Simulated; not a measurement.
# Zn2F4Ni, r2SCAN: a self-consistent calculation at fixed positions

Program: an electronic-structure code (development build), plane waves with its own PAW datasets. The cell is a crystal's, with a point defect. It was generated, and needn't be a real material.

## Input

Lengths are in Å, energies in eV and positions fractional. Keys for the starting density, mixing and convergence are left out.

```yaml
crystal:
  lattice:
    - [5.0668, -0.015631, -0.027986]
    - [-0.015631, 4.988713, 0.003489]
    - [-0.018641, 0.002324, 3.324894]
  atoms:
    - { symbol: Zn, position: [0.986227, 0.002015, 0.960572] }
    - { symbol: Zn, position: [0.48024, 0.520774, 0.514446] }
    - { symbol: F, position: [0.306171, 0.320603, 0.005012] }
    - { symbol: F, position: [0.160694, 0.776611, 0.504156] }
    - { symbol: F, position: [0.715027, 0.724492, 0.939318] }
    - { symbol: F, position: [0.804942, 0.192326, 0.464593] }
    - { symbol: Ni, position: [0.990982, 0.501298, 0.414946] }
kpoints:
  mp_grid: { grid: [4, 4, 5], shift: [0.0, 0.5, 0.5] }
magnetization:
  spin_polarized: false
scf:
  occupations: { method: fermi_dirac }
  lower_state_search: "off"
hamiltonian:
  pseudopotentials: { kind: paw }
  xc: r2scan
basis:
  ecutwfc: 500
```

## Result

- Free energy: -15734.2156 eV per cell, -2247.7451 eV per atom (its zero depends on the PAW datasets)
- Energy extrapolated to zero smearing: -15734.1865 eV per cell
- Valence electrons: 70
- k-points at the start of the run: 40
- Spin: not polarised

Electrons near each atom are the smooth valence density's integral over a sphere (radii in Å: Zn 1.40, F 0.96, Ni 1.38). The spheres may overlap, only waves up to 11 Å⁻¹ are summed, and the values aren't ionic charges.

| Atom | Electrons |
|---|---|
| Zn 1 | 11.25 |
| Zn 2 | 11.21 |
| F 3 | 6.71 |
| F 4 | 6.90 |
| F 5 | 6.74 |
| F 6 | 6.78 |
| Ni 7 | 18.85 |

Long-wave Fourier components of the smooth valence density, as its integral over the cell times exp(-iG·r), in electrons:

| h k l | d, Å | Re | Im |
|---|---|---|---|
| 1 0 0 | 5.066 | 18.1 | 1.42 |
| 0 1 0 | 4.989 | -16.5 | 2.15 |
| 1 -1 0 | 3.566 | 6.10 | 3.04 |
| 1 1 0 | 3.544 | 4.93 | 4.27 |
| 0 0 1 | 3.325 | -12.7 | -3.45 |
| 1 0 -1 | 2.794 | -2.38 | 6.60 |
| 0 1 1 | 2.768 | 18.1 | 5.74 |
| 1 0 1 | 2.766 | -3.47 | -5.59 |
| 0 1 -1 | 2.765 | 24.6 | -8.82 |
| 2 0 0 | 2.533 | 13.2 | 4.38 |
| 0 2 0 | 2.494 | 11.5 | -1.74 |
| 1 -1 -1 | 2.442 | 26.9 | -10.6 |
| 1 1 -1 | 2.433 | -6.58 | -5.24 |
| 1 -1 1 | 2.421 | 26.5 | 11.3 |

This state isn't known to be the ground state.
